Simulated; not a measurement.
# Pb2Pt4O8, PBE: a self-consistent calculation at fixed positions

Program: an electronic-structure code (development build), plane waves with its own PAW datasets. The cell is strained, with displaced atoms. It was generated, and needn't be a real material.

## Input

Lengths are in Å, energies in eV and positions fractional. Keys for the starting density, mixing and convergence are left out.

```yaml
crystal:
  lattice:
    - [6.03703, 0.04054, 0.016177]
    - [-2.759374, 5.85259, 0.007489]
    - [-1.763226, -1.57092, 4.923267]
  atoms:
    - { symbol: Pb, position: [0.724664, 0.805022, 0.110715] }
    - { symbol: Pb, position: [0.17985, 0.130414, 0.806796] }
    - { symbol: Pt, position: [0.006398, 0.499378, 0.509985] }
    - { symbol: Pt, position: [0.510608, 0.040005, 0.510791] }
    - { symbol: Pt, position: [0.988793, 0.524047, 0.97228] }
    - { symbol: Pt, position: [0.543503, 0.525462, 0.531369] }
    - { symbol: O, position: [0.575298, 0.274407, 0.356451] }
    - { symbol: O, position: [0.400312, 0.755444, 0.693424] }
    - { symbol: O, position: [0.338279, 0.520135, 0.113207] }
    - { symbol: O, position: [0.636618, 0.490291, 0.833671] }
    - { symbol: O, position: [0.157753, 0.832707, 0.174925] }
    - { symbol: O, position: [0.851443, 0.1698, 0.800027] }
    - { symbol: O, position: [0.116803, 0.234072, 0.490543] }
    - { symbol: O, position: [0.869058, 0.722899, 0.504263] }
kpoints:
  mp_grid: { grid: [4, 3, 4], shift: [0.0, 0.0, 0.0] }
magnetization:
  spin_polarized: false
scf:
  occupations: { method: fermi_dirac }
  lower_state_search: "off"
hamiltonian:
  pseudopotentials: { kind: paw }
  xc: pbe
basis:
  ecutwfc: 420
```

## Result

- Free energy: -78426.0757 eV per cell, -5601.8626 eV per atom (its zero depends on the PAW datasets)
- Energy extrapolated to zero smearing: -78425.9833 eV per cell
- Valence electrons: 148
- k-points at the start of the run: 26
- Spin: not polarised

Electrons near each atom are the smooth valence density's integral over a sphere (radii in Å: Pb 1.40, Pt 1.40, O 0.95). The spheres may overlap, only waves up to 11 Å⁻¹ are summed, and the values aren't ionic charges.

| Atom | Electrons |
|---|---|
| Pb 1 | 12.13 |
| Pb 2 | 12.38 |
| Pt 3 | 17.31 |
| Pt 4 | 17.70 |
| Pt 5 | 17.81 |
| Pt 6 | 18.29 |
| O 7 | 5.86 |
| O 8 | 5.62 |
| O 9 | 5.67 |
| O 10 | 6.16 |
| O 11 | 5.77 |
| O 12 | 5.80 |
| O 13 | 5.72 |
| O 14 | 5.79 |

Long-wave Fourier components of the smooth valence density, as the integral over the cell of the density times exp(-iG·r), in electrons:

| h k l | d, Å | Re | Im |
|---|---|---|---|
| 0 1 0 | 5.602 | -25.5 | 3.49 |
| 1 -1 0 | 5.193 | -6.30 | -5.79 |
| 1 0 0 | 4.985 | 1.89 | 5.01 |
| 0 0 1 | 4.932 | -22.0 | 12.5 |
| 1 0 -1 | 4.582 | 18.3 | -5.06 |
| 0 1 -1 | 4.414 | -10.5 | 11.5 |
| 1 -1 -1 | 3.889 | 9.10 | 4.69 |
| 1 -1 1 | 3.328 | 3.32 | 6.26 |
| 1 1 -1 | 3.282 | -15.5 | -0.94 |
| 0 1 1 | 3.251 | 10.6 | 7.65 |
| 1 -2 0 | 3.200 | 1.59 | 0.14 |
| 1 1 0 | 3.055 | -19.3 | -6.85 |
| 1 0 1 | 2.948 | 18.6 | 0.91 |
| 2 -1 -1 | 2.910 | -22.5 | -9.06 |

This state isn't known to be the ground state.
